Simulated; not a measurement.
# Be2C, B3LYP: a self-consistent calculation at fixed positions

Program: an electronic-structure code (development build), plane waves with its own PAW datasets. The cell matches entry 9009053 of the Crystallography Open Database, at 0.986 times its volume per atom.

## Input

Lengths are in Å, energies in eV and positions fractional. Keys for the starting density, mixing and convergence are left out.

```yaml
crystal:
  lattice:
    - [0.0, 2.154574, 2.154574]
    - [2.154574, 0.0, 2.154574]
    - [2.154574, 2.154574, 0.0]
  atoms:
    - { symbol: Be, position: [0.25, 0.25, 0.25] }
    - { symbol: Be, position: [0.75, 0.75, 0.75] }
    - { symbol: C, position: [0.0, 0.0, 0.0] }
kpoints:
  mp_grid: { grid: [4, 4, 4], shift: [0, 0, 0] }
magnetization:
  spin_polarized: false
scf:
  occupations: { method: fermi_dirac }
hamiltonian:
  pseudopotentials: { kind: paw }
  xc: b3lyp
basis:
  ecutwfc: 420
```

## Result

The hybrid ran on the mesh above. Its free energy and density were then corrected to a 7×7×7 mesh, by adding the change that a BLYP run showed between the two meshes.

- Free energy: -439.8613 eV per cell, -146.6204 eV per atom (its zero depends on the PAW datasets)
- Valence electrons: 8
- k-points at the start of the run: 8
- Spin: not polarised

Electrons near each atom are the smooth valence density's integral over a sphere (radii in Å: Be 1.31, C 1.06). The spheres may overlap, only waves up to 11 Å⁻¹ are summed, and the values aren't ionic charges.

| Atom | Electrons |
|---|---|
| Be 1 | 3.20 |
| Be 2 | 3.20 |
| C 3 | 4.25 |

Long-wave Fourier components of the smooth valence density, as its integral over the cell times exp(-iG·r), in electrons:

| h k l | d, Å | Re | Im |
|---|---|---|---|
| 0 1 0 | 2.488 | 2.04 | 0.00 |
| 1 0 0 | 2.488 | 2.04 | 0.00 |
| 1 1 1 | 2.488 | 2.04 | 0.00 |
| 0 0 1 | 2.488 | 2.04 | 0.00 |
| 0 1 1 | 2.155 | 1.17 | 0.00 |
| 1 0 1 | 2.155 | 1.17 | 0.00 |
| 1 1 0 | 2.155 | 1.17 | 0.00 |
| 1 -1 0 | 1.524 | 0.36 | 0.00 |
| 0 1 -1 | 1.524 | 0.36 | 0.00 |
| 1 0 -1 | 1.524 | 0.36 | 0.00 |
| 1 1 2 | 1.524 | 0.36 | 0.00 |
| 1 2 1 | 1.524 | 0.36 | 0.00 |
| 2 1 1 | 1.524 | 0.36 | 0.00 |
| 0 2 1 | 1.299 | 0.14 | 0.00 |

This state isn't known to be the ground state.
